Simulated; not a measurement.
# Pt2TmIn, PBE: a self-consistent calculation at fixed positions

Program: an electronic-structure code (development build), plane waves with its own PAW datasets. The cell is a known structure type with other elements put in, then strained and with its atoms displaced. It was generated, and needn't be a real material.

## Input

Lengths are in Å, energies in eV and positions fractional. Keys for the starting density, mixing and convergence are left out.

```yaml
crystal:
  lattice:
    - [0.086635, 3.444379, 3.503216]
    - [3.388431, 0.082907, 3.506945]
    - [3.275761, 3.335438, 0.195576]
  atoms:
    - { symbol: Pt, position: [0.206609, 0.293181, 0.233774] }
    - { symbol: Pt, position: [0.787759, 0.781613, 0.665712] }
    - { symbol: Tm, position: [0.417017, 0.534484, 0.512739] }
    - { symbol: In, position: [0.952989, 0.017615, 0.075986] }
kpoints:
  mp_grid: { grid: [5, 5, 5], shift: [0.0, 0.0, 0.0] }
magnetization:
  spin_polarized: false
scf:
  occupations: { method: fermi_dirac }
  lower_state_search: "off"
hamiltonian:
  pseudopotentials: { kind: paw }
  xc: pbe
basis:
  ecutwfc: 420
```

## Result

- Free energy: -43555.7070 eV per cell, -10888.9268 eV per atom (its zero depends on the PAW datasets)
- Energy extrapolated to zero smearing: -43555.5023 eV per cell
- Valence electrons: 72
- k-points at the start of the run: 63
- Spin: not polarised

Electrons near each atom are the smooth valence density's integral over a sphere (radii in Å: Pt 1.40, Tm 1.40, In 1.40). The spheres may overlap, only waves up to 11 Å⁻¹ are summed, and the values aren't ionic charges.

| Atom | Electrons |
|---|---|
| Pt 1 | 17.03 |
| Pt 2 | 17.36 |
| Tm 3 | 21.21 |
| In 4 | 11.96 |

Long-wave Fourier components of the smooth valence density, as its integral over the cell times exp(-iG·r), in electrons:

| h k l | d, Å | Re | Im |
|---|---|---|---|
| 1 1 1 | 4.002 | -8.94 | -6.75 |
| 0 1 0 | 3.877 | -9.36 | 3.07 |
| 1 0 0 | 3.867 | -0.12 | -6.16 |
| 0 0 1 | 3.705 | -14.9 | -4.37 |
| 1 1 0 | 3.398 | 1.24 | 11.8 |
| 1 0 1 | 3.344 | 0.65 | -2.21 |
| 0 1 1 | 3.284 | -0.14 | -11.3 |
| 2 1 1 | 2.455 | 33.0 | 11.3 |
| 1 2 1 | 2.436 | 36.5 | -4.64 |
| 1 -1 0 | 2.356 | 30.6 | 15.2 |
| 1 1 2 | 2.331 | 31.8 | 4.36 |
| 0 1 -1 | 2.318 | 31.9 | -8.10 |
| 1 0 -1 | 2.294 | 28.3 | 7.13 |
| 2 2 1 | 2.107 | -2.31 | -7.09 |

This state isn't known to be the ground state.
